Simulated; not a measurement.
# I3Gd, r2SCAN0: a self-consistent calculation at fixed positions

Program: an electronic-structure code (development build), plane waves with its own PAW datasets. The cell is a known structure type with other elements put in, then strained and with its atoms displaced. It was generated, and needn't be a real material.

## Input

Lengths are in Å, energies in eV and positions fractional. Keys for the starting density, mixing and convergence are left out.

```yaml
crystal:
  lattice:
    - [5.276197, -0.106266, -0.002126]
    - [-0.106266, 5.265443, -0.06837]
    - [-0.002126, -0.06837, 5.323421]
  atoms:
    - { symbol: I, position: [0.951597, 0.482865, 0.516269] }
    - { symbol: I, position: [0.602662, 0.065122, 0.461754] }
    - { symbol: I, position: [0.503067, 0.46547, 0.952893] }
    - { symbol: Gd, position: [0.988258, 0.077327, 0.033273], spin: 7.0 }
kpoints:
  mp_grid: { grid: [2, 2, 2], shift: [0, 0, 0] }
magnetization:
  spin_polarized: true
scf:
  occupations: { method: fermi_dirac }
hamiltonian:
  pseudopotentials: { kind: paw }
  xc: r2scan0
basis:
  ecutwfc: 500
```

## Result

The hybrid ran on the mesh above. Its free energy and density were then corrected to a 4×4×4 mesh, by adding the change that an r2SCAN run showed between the two meshes.

- Free energy: -31930.5584 eV per cell, -7982.6396 eV per atom (its zero depends on the PAW datasets)
- Valence electrons: 69
- k-points at the start of the run: 8
- Spin: collinear
- Total spin moment of the cell: about 7.0 μB

Electrons near each atom are the smooth valence density's integral over a sphere (radii in Å: I 1.40, Gd 1.40). The spheres may overlap, only waves up to 11 Å⁻¹ are summed, and the values aren't ionic charges. The spin moments are the program's own, from other spheres that don't overlap.

| Atom | Electrons | Spin moment, μB |
|---|---|---|
| I 1 | 15.18 | -0.07 |
| I 2 | 15.21 | -0.07 |
| I 3 | 15.14 | -0.05 |
| Gd 4 | 15.33 | 7.11 |

Long-wave Fourier components of the smooth valence density, as the integral over the cell of the density times exp(-iG·r), in electrons:

| h k l | d, Å | Re | Im |
|---|---|---|---|
| 0 0 1 | 5.322 | -0.55 | -0.85 |
| 1 0 0 | 5.273 | 2.09 | 14.0 |
| 0 1 0 | 5.261 | -2.45 | -16.8 |
| 1 -1 0 | 3.802 | -1.58 | 4.34 |
| 0 1 -1 | 3.791 | 1.80 | 7.30 |
| 1 0 -1 | 3.749 | -3.38 | -6.89 |
| 1 0 1 | 3.743 | -0.34 | -11.9 |
| 0 1 1 | 3.694 | -1.07 | -11.6 |
| 1 1 0 | 3.651 | 5.78 | 3.13 |
| 1 -1 1 | 3.119 | 41.4 | 5.33 |
| 1 -1 -1 | 3.068 | 35.4 | 0.36 |
| 1 1 -1 | 3.038 | 32.0 | -7.93 |
| 1 1 1 | 2.985 | 33.7 | -5.46 |
| 0 0 2 | 2.661 | 32.7 | 3.60 |

This state isn't known to be the ground state. The atoms' spin moments are those before the correction to the finer mesh.
